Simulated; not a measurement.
# Tl4Sn4, r2SCAN: a self-consistent calculation at fixed positions

Program: an electronic-structure code (development build), plane waves with its own PAW datasets. The cell is strained, with displaced atoms. It was generated, and needn't be a real material.

## Input

Lengths are in Å, energies in eV and positions fractional. Keys for the starting density, mixing and convergence are left out.

```yaml
crystal:
  lattice:
    - [5.107506, -0.002556, 0.005969]
    - [0.002553, 5.086738, 4.373271]
    - [0.007664, -5.085756, 4.372124]
  atoms:
    - { symbol: Tl, position: [0.543651, 0.704419, 0.259726] }
    - { symbol: Tl, position: [0.509185, 0.296528, 0.73765] }
    - { symbol: Sn, position: [0.029389, 0.501243, 0.966407] }
    - { symbol: Sn, position: [0.019885, 0.990233, 0.5319] }
    - { symbol: Sn, position: [0.517101, 0.236126, 0.248395] }
    - { symbol: Sn, position: [0.4168, 0.74537, 0.775045] }
    - { symbol: Tl, position: [0.010444, 0.946129, 0.013207] }
    - { symbol: Tl, position: [0.00869, 0.494853, 0.447614] }
kpoints:
  mp_grid: { grid: [4, 3, 3], shift: [0.5, 0.0, 0.0] }
magnetization:
  spin_polarized: false
scf:
  occupations: { method: fermi_dirac, width: 0.1025 }
  lower_state_search: "off"
hamiltonian:
  pseudopotentials: { kind: paw }
  xc: r2scan
basis:
  ecutwfc: 500
```

## Result

- Free energy: -69987.1063 eV per cell, -8748.3883 eV per atom (its zero depends on the PAW datasets)
- Energy extrapolated to zero smearing: -69987.0435 eV per cell
- Valence electrons: 108
- k-points at the start of the run: 18
- Spin: not polarised

Electrons near each atom are the smooth valence density's integral over a sphere (radii in Å: Tl 1.40, Sn 1.40). The spheres may overlap, only waves up to 11 Å⁻¹ are summed, and the values aren't ionic charges.

| Atom | Electrons |
|---|---|
| Tl 1 | 11.29 |
| Tl 2 | 11.29 |
| Sn 3 | 12.18 |
| Sn 4 | 12.07 |
| Sn 5 | 12.08 |
| Sn 6 | 12.20 |
| Tl 7 | 11.32 |
| Tl 8 | 11.30 |

Long-wave Fourier components of the smooth valence density, as its integral over the cell times exp(-iG·r), in electrons:

| h k l | d, Å | Re | Im |
|---|---|---|---|
| 0 1 0 | 6.632 | -6.32 | 4.25 |
| 0 0 1 | 6.631 | 1.05 | 0.31 |
| 1 0 0 | 5.107 | 1.63 | -5.73 |
| 0 1 -1 | 5.086 | 0.39 | 3.88 |
| 0 1 1 | 4.373 | -5.28 | 5.42 |
| 1 0 1 | 4.051 | 8.51 | -0.19 |
| 1 1 0 | 4.049 | 8.48 | 4.82 |
| 1 -1 0 | 4.045 | -0.62 | -4.92 |
| 1 0 -1 | 4.042 | -8.25 | -3.13 |
| 1 -1 1 | 3.606 | -6.27 | -2.31 |
| 1 1 -1 | 3.602 | -3.23 | -6.18 |
| 1 1 1 | 3.325 | -0.57 | 11.6 |
| 1 -1 -1 | 3.318 | -1.34 | 3.77 |
| 0 2 0 | 3.316 | 0.86 | 4.22 |

This state isn't known to be the ground state.
